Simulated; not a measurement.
# LiRh2Si2, r2SCAN: a self-consistent calculation at fixed positions

Program: an electronic-structure code (development build), plane waves with its own PAW datasets. The cell is a known structure type with other elements put in, at an estimated volume. It was generated, and needn't be a real material.

## Input

Lengths are in Å, energies in eV and positions fractional. Keys for the starting density, mixing and convergence are left out.

```yaml
crystal:
  lattice:
    - [0.0, 3.73946113, 0.0]
    - [3.73946113, 0.0, 0.0]
    - [1.86973007, 1.86973007, -4.58081647]
  atoms:
    - { symbol: Li, position: [0.0, 0.0, 0.0] }
    - { symbol: Rh, position: [0.75, 0.25, 0.5] }
    - { symbol: Rh, position: [0.25, 0.75, 0.5] }
    - { symbol: Si, position: [0.375, 0.375, 0.25] }
    - { symbol: Si, position: [0.625, 0.625, 0.75] }
kpoints:
  mp_grid: { grid: [5, 5, 4], shift: [0.0, 0.0, 0.0] }
magnetization:
  spin_polarized: false
scf:
  occupations: { method: fermi_dirac }
  lower_state_search: "off"
hamiltonian:
  pseudopotentials: { kind: paw }
  xc: r2scan
basis:
  ecutwfc: 500
```

## Result

- Free energy: -14315.9358 eV per cell, -2863.1872 eV per atom (its zero depends on the PAW datasets)
- Energy extrapolated to zero smearing: -14315.9057 eV per cell
- Valence electrons: 45
- k-points at the start of the run: 33
- Spin: not polarised

Electrons near each atom are the smooth valence density's integral over a sphere (radii in Å: Li 1.40, Rh 1.40, Si 1.40). The spheres may overlap, only waves up to 11 Å⁻¹ are summed, and the values aren't ionic charges.

| Atom | Electrons |
|---|---|
| Li 1 | 2.80 |
| Rh 2 | 17.25 |
| Rh 3 | 17.25 |
| Si 4 | 4.79 |
| Si 5 | 4.79 |

Long-wave Fourier components of the smooth valence density, as its integral over the cell times exp(-iG·r), in electrons:

| h k l | d, Å | Re | Im |
|---|---|---|---|
| 0 0 1 | 4.581 | -25.3 | 0.00 |
| 0 1 0 | 3.462 | -0.19 | 0.00 |
| 0 1 1 | 3.462 | -0.19 | 0.00 |
| 1 0 0 | 3.462 | -0.19 | 0.00 |
| 1 0 1 | 3.462 | -0.19 | 0.00 |
| 1 1 1 | 2.644 | -16.0 | 0.00 |
| 1 -1 0 | 2.644 | -15.9 | 0.00 |
| 0 1 -1 | 2.365 | 2.25 | 0.00 |
| 1 0 -1 | 2.365 | 2.25 | 0.00 |
| 0 1 2 | 2.365 | 2.25 | 0.00 |
| 1 0 2 | 2.365 | 2.25 | 0.00 |
| 0 0 2 | 2.290 | 17.0 | 0.00 |
| 1 1 0 | 2.290 | 17.7 | 0.00 |
| 1 1 2 | 2.290 | 17.7 | 0.00 |

This state isn't known to be the ground state.
